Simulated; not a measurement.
# RbClO4, PBE: a self-consistent calculation at fixed positions

Program: an electronic-structure code (development build), plane waves with its own PAW datasets. The cell is a slab in vacuum. It was generated, and needn't be a real material.

## Input

Lengths are in Å, energies in eV and positions fractional. Keys for the starting density, mixing and convergence are left out.

```yaml
crystal:
  lattice:
    - [7.574131, 0.0, 0.0]
    - [0.018385, -5.310521, 0.0]
    - [0.0, 0.0, 18.43360555]
  atoms:
    - { symbol: Rb, position: [0.619082, 0.125827, 0.46653806] }
    - { symbol: Cl, position: [0.123381, 0.115626, 0.46111435] }
    - { symbol: O, position: [0.248025, 0.370023, 0.46443376] }
    - { symbol: O, position: [0.990643, 0.115823, 0.53829641] }
    - { symbol: O, position: [0.239681, 0.872993, 0.46545618] }
    - { symbol: O, position: [0.499441, 0.622565, 0.53888565] }
kpoints:
  mp_grid: { grid: [3, 4, 1], shift: [0.5, 0.0, 0.0] }
magnetization:
  spin_polarized: false
scf:
  occupations: { method: fermi_dirac, width: 0.0331 }
  lower_state_search: "off"
hamiltonian:
  pseudopotentials: { kind: paw }
  xc: pbe
efield:
  axis: 3
  dipole_correction: true
basis:
  ecutwfc: 420
```

## Result

- Free energy: -6604.2512 eV per cell, -1100.7085 eV per atom (its zero depends on the PAW datasets)
- Energy extrapolated to zero smearing: -6604.2164 eV per cell
- Valence electrons: 40
- k-points at the start of the run: 7
- Spin: not polarised

Electrons near each atom are the smooth valence density's integral over a sphere (radii in Å: Rb 1.40, Cl 1.28, O 0.95). The spheres may overlap, only waves up to 11 Å⁻¹ are summed, and the values aren't ionic charges.

| Atom | Electrons |
|---|---|
| Rb 1 | 7.42 |
| Cl 2 | 7.41 |
| O 3 | 5.54 |
| O 4 | 5.45 |
| O 5 | 5.65 |
| O 6 | 5.15 |

Long-wave Fourier components of the smooth valence density, as its integral over the cell times exp(-iG·r), in electrons:

| h k l | d, Å | Re | Im |
|---|---|---|---|
| 0 0 1 | 18.434 | -38.4 | -3.02 |
| 0 0 2 | 9.217 | 33.9 | 5.57 |
| 1 0 0 | 7.574 | -0.78 | -10.5 |
| 1 0 1 | 7.006 | -1.81 | 10.1 |
| 1 0 -1 | 7.006 | 3.36 | 10.1 |
| 0 0 3 | 6.144 | -27.3 | -7.31 |
| 1 0 2 | 5.852 | 4.11 | -8.96 |
| 1 0 -2 | 5.852 | -5.62 | -8.86 |
| 0 1 0 | 5.311 | 8.70 | -8.02 |
| 0 1 1 | 5.103 | -10.2 | 5.83 |
| 0 1 -1 | 5.103 | -6.44 | 9.52 |
| 1 0 3 | 4.772 | -5.88 | 7.33 |
| 1 0 -3 | 4.772 | 7.32 | 7.06 |
| 0 0 4 | 4.608 | 19.5 | 8.09 |

This state isn't known to be the ground state.
